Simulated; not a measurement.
# Lu4I4Br4S, r2SCAN: a self-consistent calculation at fixed positions

Program: an electronic-structure code (development build), plane waves with its own PAW datasets. The cell is a crystal's, with a point defect. It was generated, and needn't be a real material.

## Input

Lengths are in Å, energies in eV and positions fractional. Keys for the starting density, mixing and convergence are left out.

```yaml
crystal:
  lattice:
    - [8.369378, -0.038517, -0.045397]
    - [-0.021808, 4.693669, -0.008839]
    - [-0.053133, -0.018272, 9.836542]
  atoms:
    - { symbol: Lu, position: [0.729429, 0.758764, 0.37386] }
    - { symbol: Lu, position: [0.775376, 0.254711, 0.871445] }
    - { symbol: Lu, position: [0.225438, 0.753589, 0.128464] }
    - { symbol: Lu, position: [0.274011, 0.247202, 0.629093] }
    - { symbol: I, position: [0.024645, 0.254019, 0.333267] }
    - { symbol: I, position: [0.47307, 0.731566, 0.832371] }
    - { symbol: I, position: [0.523199, 0.24047, 0.169975] }
    - { symbol: I, position: [0.975604, 0.747943, 0.670064] }
    - { symbol: Br, position: [0.647665, 0.24343, 0.558517] }
    - { symbol: Br, position: [0.860525, 0.74766, 0.063057] }
    - { symbol: Br, position: [0.146539, 0.248916, 0.937649] }
    - { symbol: Br, position: [0.358673, 0.742352, 0.437926] }
    - { symbol: S, position: [0.434265, 0.194982, 0.376608] }
kpoints:
  mp_grid: { grid: [2, 4, 2], shift: [0.5, 0.0, 0.0] }
magnetization:
  spin_polarized: false
scf:
  occupations: { method: fermi_dirac, width: 0.0245 }
  lower_state_search: "off"
hamiltonian:
  pseudopotentials: { kind: paw }
  xc: r2scan
basis:
  ecutwfc: 500
```

## Result

- Free energy: -101170.7942 eV per cell, -7782.3688 eV per atom (its zero depends on the PAW datasets)
- Energy extrapolated to zero smearing: -101170.7850 eV per cell
- Valence electrons: 202
- k-points at the start of the run: 8
- Spin: not polarised

Electrons near each atom are the smooth valence density's integral over a sphere (radii in Å: Lu 1.40, I 1.40, Br 1.40, S 1.32). The spheres may overlap, only waves up to 11 Å⁻¹ are summed, and the values aren't ionic charges.

| Atom | Electrons |
|---|---|
| Lu 1 | 22.59 |
| Lu 2 | 22.57 |
| Lu 3 | 22.57 |
| Lu 4 | 22.64 |
| I 5 | 15.08 |
| I 6 | 15.08 |
| I 7 | 15.28 |
| I 8 | 15.09 |
| Br 9 | 6.18 |
| Br 10 | 6.11 |
| Br 11 | 6.12 |
| Br 12 | 6.29 |
| S 13 | 5.88 |

Long-wave Fourier components of the smooth valence density, as its integral over the cell times exp(-iG·r), in electrons:

| h k l | d, Å | Re | Im |
|---|---|---|---|
| 0 0 1 | 9.836 | -4.34 | -3.70 |
| 1 0 0 | 8.369 | -4.14 | -2.54 |
| 1 0 -1 | 6.408 | -1.90 | -2.59 |
| 1 0 1 | 6.340 | -4.53 | 3.94 |
| 0 0 2 | 4.918 | -17.1 | 5.09 |
| 0 1 0 | 4.694 | 1.46 | -4.29 |
| 1 0 -2 | 4.260 | 60.5 | 4.14 |
| 0 1 -1 | 4.242 | -19.3 | 6.77 |
| 0 1 1 | 4.230 | 14.9 | -1.02 |
| 1 0 2 | 4.220 | -60.9 | -2.60 |
| 2 0 0 | 4.184 | -29.1 | 4.63 |
| 1 -1 0 | 4.110 | 0.24 | -3.99 |
| 1 1 0 | 4.077 | -2.61 | 3.63 |
| 2 0 -1 | 3.866 | 20.2 | 0.11 |

This state isn't known to be the ground state.
